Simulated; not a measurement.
# CsF6, a composed functional: a self-consistent calculation at fixed positions

Program: an electronic-structure code (development build), plane waves with its own PAW datasets. The system is an isolated atom, molecule or cluster in a periodic box.

## Input

Lengths are in Å, energies in eV and positions fractional. Keys for the starting density, mixing and convergence are left out.

```yaml
crystal:
  lattice:
    - [16.165828, 0.0, 0.0]
    - [0.0, 16.165828, 0.0]
    - [0.0, 0.0, 16.165828]
  atoms:
    - { symbol: Cs, position: [0.5, 0.5, 0.5] }
    - { symbol: F, position: [0.66779272, 0.5, 0.5] }
    - { symbol: F, position: [0.5, 0.66779272, 0.5] }
    - { symbol: F, position: [0.33220728, 0.5, 0.5] }
    - { symbol: F, position: [0.5, 0.33220728, 0.5] }
    - { symbol: F, position: [0.5, 0.5, 0.66779272] }
    - { symbol: F, position: [0.5, 0.5, 0.33220728] }
kpoints:
  mp_grid: { grid: [1, 1, 1], shift: [0.0, 0.0, 0.0] }
magnetization:
  spin_polarized: true
scf:
  occupations: { method: fermi_dirac }
hamiltonian:
  pseudopotentials: { kind: paw }
  xc: { exchange: { pbe: 0.87, rpbe: 0.13 }, correlation: pbe }
basis:
  ecutwfc: 420
```

## Result

- Free energy: -10508.0623 eV per cell, -1501.1518 eV per atom (its zero depends on the PAW datasets)
- Energy extrapolated to zero smearing: -10507.7657 eV per cell
- Valence electrons: 51
- k-points at the start of the run: 1
- Spin: collinear
- Total spin moment of the cell: about 5.0 μB

Electrons near each atom are the smooth valence density's integral over a sphere (radii in Å: Cs 1.40, F 0.96). The spheres may overlap, only waves up to 11 Å⁻¹ are summed, and the values aren't ionic charges. The spin moments are the program's own, from other spheres that don't overlap.

| Atom | Electrons | Spin moment, μB |
|---|---|---|
| Cs 1 | 6.57 | 0.28 |
| F 2 | 6.35 | 0.77 |
| F 3 | 6.35 | 0.77 |
| F 4 | 6.35 | 0.77 |
| F 5 | 6.35 | 0.77 |
| F 6 | 6.35 | 0.77 |
| F 7 | 6.35 | 0.77 |

Long-wave Fourier components of the smooth valence density, as its integral over the cell times exp(-iG·r), in electrons:

| h k l | d, Å | Re | Im |
|---|---|---|---|
| 0 0 1 | 16.166 | -43.1 | 0.00 |
| 0 1 0 | 16.166 | -43.1 | 0.00 |
| 1 0 0 | 16.166 | -43.1 | 0.00 |
| 0 1 1 | 11.431 | 35.4 | 0.00 |
| 0 1 -1 | 11.431 | 35.4 | 0.00 |
| 1 0 1 | 11.431 | 35.4 | 0.00 |
| 1 0 -1 | 11.431 | 35.4 | 0.00 |
| 1 1 0 | 11.431 | 35.4 | 0.00 |
| 1 -1 0 | 11.431 | 35.4 | 0.00 |
| 1 1 1 | 9.333 | -27.8 | 0.00 |
| 1 1 -1 | 9.333 | -27.8 | 0.00 |
| 1 -1 1 | 9.333 | -27.8 | 0.00 |
| 1 -1 -1 | 9.333 | -27.8 | 0.00 |
| 0 0 2 | 8.083 | 27.4 | 0.00 |

This state isn't known to be the ground state.
